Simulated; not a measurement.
# Cu2Zn2, PBE: a self-consistent calculation at fixed positions

Program: an electronic-structure code (development build), plane waves with its own PAW datasets. The cell is a crystal's, with a point defect. It was generated, and needn't be a real material.

## Input

Lengths are in Å, energies in eV and positions fractional. Keys for the starting density, mixing and convergence are left out.

```yaml
crystal:
  lattice:
    - [-0.014886, 4.22032, -0.114866]
    - [3.996495, -0.014886, 0.131771]
    - [1.828087, 2.24456, -4.962714]
  atoms:
    - { symbol: Cu, position: [0.417805, 0.392514, 0.234401] }
    - { symbol: Cu, position: [0.639593, 0.628707, 0.755378] }
    - { symbol: Zn, position: [0.710112, 0.24021, 0.505041] }
    - { symbol: Zn, position: [0.311624, 0.758112, 0.480652] }
kpoints:
  mp_grid: { grid: [5, 5, 4], shift: [0.5, 0.5, 0.0] }
magnetization:
  spin_polarized: false
scf:
  occupations: { method: fermi_dirac }
  lower_state_search: "off"
hamiltonian:
  pseudopotentials: { kind: paw }
  xc: pbe
basis:
  ecutwfc: 420
```

## Result

- Free energy: -19886.1675 eV per cell, -4971.5419 eV per atom (its zero depends on the PAW datasets)
- Energy extrapolated to zero smearing: -19886.1460 eV per cell
- Valence electrons: 62
- k-points at the start of the run: 51
- Spin: not polarised

Electrons near each atom are the smooth valence density's integral over a sphere (radii in Å: Cu 1.40, Zn 1.40). The spheres may overlap, only waves up to 11 Å⁻¹ are summed, and the values aren't ionic charges.

| Atom | Electrons |
|---|---|
| Cu 1 | 18.57 |
| Cu 2 | 18.50 |
| Zn 3 | 11.33 |
| Zn 4 | 11.38 |

Long-wave Fourier components of the smooth valence density, as its integral over the cell times exp(-iG·r), in electrons:

| h k l | d, Å | Re | Im |
|---|---|---|---|
| 0 0 1 | 4.957 | -18.3 | -0.85 |
| 1 0 1 | 3.959 | -17.4 | 3.19 |
| 1 0 0 | 3.804 | -29.9 | 4.79 |
| 0 1 0 | 3.788 | -22.3 | 1.57 |
| 0 1 1 | 3.620 | -22.2 | 0.81 |
| 1 -1 0 | 2.904 | 12.6 | -2.08 |
| 1 1 1 | 2.891 | 12.2 | -5.83 |
| 1 0 2 | 2.674 | 15.9 | -2.24 |
| 0 1 -1 | 2.631 | 14.9 | -1.61 |
| 1 -1 1 | 2.605 | 15.6 | -0.47 |
| 1 0 -1 | 2.534 | 21.3 | -4.01 |
| 1 1 0 | 2.508 | 17.4 | -1.73 |
| 1 1 2 | 2.487 | 14.5 | 0.42 |
| 0 0 2 | 2.479 | -11.2 | -0.33 |

This state isn't known to be the ground state.
